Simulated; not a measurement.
# Zn2Th, PBEsol: a self-consistent calculation at fixed positions

Program: an electronic-structure code (development build), plane waves with its own PAW datasets. The cell matches entry 2310352 of the Crystallography Open Database, at 1.041 times its volume per atom.

## Input

Lengths are in Å, energies in eV and positions fractional. Keys for the starting density, mixing and convergence are left out.

```yaml
crystal:
  lattice:
    - [4.5579604, 0.0, 0.0]
    - [-2.2789802, 3.94731331, 0.0]
    - [0.0, 0.0, 3.76840044]
  atoms:
    - { symbol: Zn, position: [0.3333, 0.6667, 0.5] }
    - { symbol: Zn, position: [0.6666, 0.3333, 0.5] }
    - { symbol: Th, position: [0.0, 0.0, 0.0] }
kpoints:
  mp_grid: { grid: [5, 5, 5], shift: [0.0, 0.0, 0.0] }
magnetization:
  spin_polarized: false
scf:
  occupations: { method: fermi_dirac }
  lower_state_search: "off"
hamiltonian:
  pseudopotentials: { kind: paw }
  xc: pbesol
basis:
  ecutwfc: 420
```

## Result

- Free energy: -19618.6189 eV per cell, -6539.5396 eV per atom (its zero depends on the PAW datasets)
- Energy extrapolated to zero smearing: -19618.5642 eV per cell
- Valence electrons: 36
- k-points at the start of the run: 27
- Spin: not polarised

Electrons near each atom are the smooth valence density's integral over a sphere (radii in Å: Zn 1.40, Th 1.40). The spheres may overlap, only waves up to 11 Å⁻¹ are summed, and the values aren't ionic charges.

| Atom | Electrons |
|---|---|
| Zn 1 | 11.31 |
| Zn 2 | 11.31 |
| Th 3 | 8.50 |

Long-wave Fourier components of the smooth valence density, as its integral over the cell times exp(-iG·r), in electrons:

| h k l | d, Å | Re | Im |
|---|---|---|---|
| 0 1 0 | 3.947 | -3.70 | 0.00 |
| 1 0 0 | 3.947 | -3.71 | 0.00 |
| 1 -1 0 | 3.947 | -3.71 | 0.00 |
| 0 0 1 | 3.768 | -13.3 | 0.00 |
| 0 1 1 | 2.726 | 10.9 | 0.00 |
| 0 1 -1 | 2.726 | 10.9 | 0.00 |
| 1 0 1 | 2.726 | 10.9 | 0.00 |
| 1 0 -1 | 2.726 | 10.9 | 0.00 |
| 1 -1 1 | 2.726 | 10.9 | 0.00 |
| 1 -1 -1 | 2.726 | 10.9 | 0.00 |
| 1 1 0 | 2.279 | 15.8 | 0.00 |
| 1 -2 0 | 2.279 | 15.8 | 0.00 |
| 2 -1 0 | 2.279 | 15.8 | 0.01 |
| 0 2 0 | 1.974 | -5.21 | 0.00 |

This state isn't known to be the ground state.
